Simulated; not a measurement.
# BiHgN3O6, RPBE: a self-consistent calculation at fixed positions

Program: an electronic-structure code (development build), plane waves with its own PAW datasets. The cell is a known structure type with other elements put in, then strained and with its atoms displaced. It was generated, and needn't be a real material.

## Input

Lengths are in Å, energies in eV and positions fractional. Keys for the starting density, mixing and convergence are left out.

```yaml
crystal:
  lattice:
    - [5.440463, 0.040689, -0.033911]
    - [0.040689, 5.468433, 0.007008]
    - [-0.033911, 0.007008, 5.465441]
  atoms:
    - { symbol: Bi, position: [0.969612, 0.019682, 0.99856] }
    - { symbol: Hg, position: [0.519453, 0.49373, 0.51066] }
    - { symbol: "N", position: [0.980049, 0.500252, 0.472015] }
    - { symbol: "N", position: [0.511004, 0.002901, 0.498278] }
    - { symbol: "N", position: [0.496187, 0.494553, 0.984576] }
    - { symbol: O, position: [0.991835, 0.233632, 0.5099] }
    - { symbol: O, position: [0.000642, 0.769141, 0.513139] }
    - { symbol: O, position: [0.524166, 0.978589, 0.245114] }
    - { symbol: O, position: [0.514836, 0.999758, 0.756822] }
    - { symbol: O, position: [0.253515, 0.507432, 0.003342] }
    - { symbol: O, position: [0.772345, 0.476708, 0.99871] }
kpoints:
  mp_grid: { grid: [4, 4, 4], shift: [0.5, 0.5, 0.5] }
magnetization:
  spin_polarized: false
scf:
  occupations: { method: fermi_dirac }
  lower_state_search: "off"
hamiltonian:
  pseudopotentials: { kind: paw }
  xc: rpbe
basis:
  ecutwfc: 420
```

## Result

- Free energy: -30786.8678 eV per cell, -2798.8062 eV per atom (its zero depends on the PAW datasets)
- Energy extrapolated to zero smearing: -30786.6949 eV per cell
- Valence electrons: 86
- k-points at the start of the run: 32
- Spin: not polarised

Electrons near each atom are the smooth valence density's integral over a sphere (radii in Å: Bi 1.40, Hg 1.40, N 1.02, O 0.95). The spheres may overlap, only waves up to 11 Å⁻¹ are summed, and the values aren't ionic charges.

| Atom | Electrons |
|---|---|
| Bi 1 | 12.40 |
| Hg 2 | 18.47 |
| N 3 | 4.81 |
| N 4 | 5.09 |
| N 5 | 5.11 |
| O 6 | 5.50 |
| O 7 | 5.47 |
| O 8 | 5.58 |
| O 9 | 5.55 |
| O 10 | 5.67 |
| O 11 | 5.45 |

Long-wave Fourier components of the smooth valence density, as its integral over the cell times exp(-iG·r), in electrons:

| h k l | d, Å | Re | Im |
|---|---|---|---|
| 0 1 0 | 5.468 | -8.47 | -2.15 |
| 0 0 1 | 5.465 | -9.16 | 1.57 |
| 1 0 0 | 5.440 | -8.88 | 6.60 |
| 1 1 0 | 3.885 | 12.7 | -0.06 |
| 1 0 -1 | 3.880 | 10.9 | 0.39 |
| 0 1 1 | 3.871 | 10.8 | -1.45 |
| 0 1 -1 | 3.860 | 9.52 | -0.70 |
| 1 0 1 | 3.832 | 11.0 | -2.18 |
| 1 -1 0 | 3.828 | 9.79 | 2.22 |
| 1 1 -1 | 3.177 | 3.89 | -0.23 |
| 1 1 1 | 3.156 | 3.21 | 4.05 |
| 1 -1 -1 | 3.151 | 0.98 | 3.29 |
| 1 -1 1 | 3.120 | 3.13 | 7.03 |
| 0 2 0 | 2.734 | 34.6 | 1.20 |

This state isn't known to be the ground state.
